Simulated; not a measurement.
# Gd4In2Ge4, a composed functional: a self-consistent calculation at fixed positions

Program: an electronic-structure code (development build), plane waves with its own PAW datasets. The cell matches entry 4000650 of the Crystallography Open Database, at 1.036 times its volume per atom.

## Input

Lengths are in Å, energies in eV and positions fractional. Keys for the starting density, mixing and convergence are left out.

```yaml
crystal:
  lattice:
    - [7.425178, 0.0, 0.0]
    - [0.0, 7.425178, 0.0]
    - [0.0, 0.0, 4.279033]
  atoms:
    - { symbol: Gd, position: [0.17858, 0.67858, 0.5] }
    - { symbol: Gd, position: [0.32142, 0.17858, 0.5] }
    - { symbol: Gd, position: [0.82142, 0.32142, 0.5] }
    - { symbol: Gd, position: [0.67858, 0.82142, 0.5] }
    - { symbol: In, position: [0.0, 0.0, 0.0] }
    - { symbol: In, position: [0.5, 0.5, 0.0] }
    - { symbol: Ge, position: [0.37909, 0.87909, 0.0] }
    - { symbol: Ge, position: [0.12091, 0.37909, 0.0] }
    - { symbol: Ge, position: [0.62091, 0.12091, 0.0] }
    - { symbol: Ge, position: [0.87909, 0.62091, 0.0] }
kpoints:
  mp_grid: { grid: [3, 3, 4], shift: [0.0, 0.0, 0.5] }
magnetization:
  spin_polarized: false
scf:
  occupations: { method: fermi_dirac }
  lower_state_search: standard
hamiltonian:
  pseudopotentials: { kind: paw }
  xc: { exchange: r2scan, correlation: pbesol }
basis:
  ecutwfc: 500
```

## Result

- Free energy: -65881.3260 eV per cell, -6588.1326 eV per atom (its zero depends on the PAW datasets)
- Energy extrapolated to zero smearing: -65881.0729 eV per cell
- Valence electrons: 154
- k-points at the start of the run: 18 (the crystal's symmetry wasn't imposed)
- Spin: not polarised

Electrons near each atom are the smooth valence density's integral over a sphere (radii in Å: Gd 1.40, In 1.40, Ge 1.40). The spheres may overlap, only waves up to 11 Å⁻¹ are summed, and the values aren't ionic charges.

| Atom | Electrons |
|---|---|
| Gd 1 | 15.86 |
| Gd 2 | 15.86 |
| Gd 3 | 15.86 |
| Gd 4 | 15.86 |
| In 5 | 11.40 |
| In 6 | 11.40 |
| Ge 7 | 13.10 |
| Ge 8 | 13.10 |
| Ge 9 | 13.10 |
| Ge 10 | 13.10 |

Long-wave Fourier components of the smooth valence density, as its integral over the cell times exp(-iG·r), in electrons:

| h k l | d, Å | Re | Im |
|---|---|---|---|
| 1 1 0 | 5.250 | -15.5 | 0.00 |
| 1 -1 0 | 5.250 | -15.5 | 0.00 |
| 0 0 1 | 4.279 | 11.6 | 0.00 |
| 0 2 0 | 3.713 | -10.6 | 0.00 |
| 2 0 0 | 3.713 | -10.6 | 0.00 |
| 1 2 0 | 3.321 | -3.55 | 0.00 |
| 1 -2 0 | 3.321 | 3.55 | 0.00 |
| 2 1 0 | 3.321 | 3.60 | 0.00 |
| 2 -1 0 | 3.321 | -3.60 | 0.00 |
| 1 1 1 | 3.317 | 3.42 | 0.00 |
| 1 1 -1 | 3.317 | 3.42 | 0.00 |
| 1 -1 1 | 3.317 | 3.42 | 0.00 |
| 1 -1 -1 | 3.317 | 3.42 | 0.00 |
| 0 2 1 | 2.804 | 40.8 | 0.00 |

This state isn't known to be the ground state.
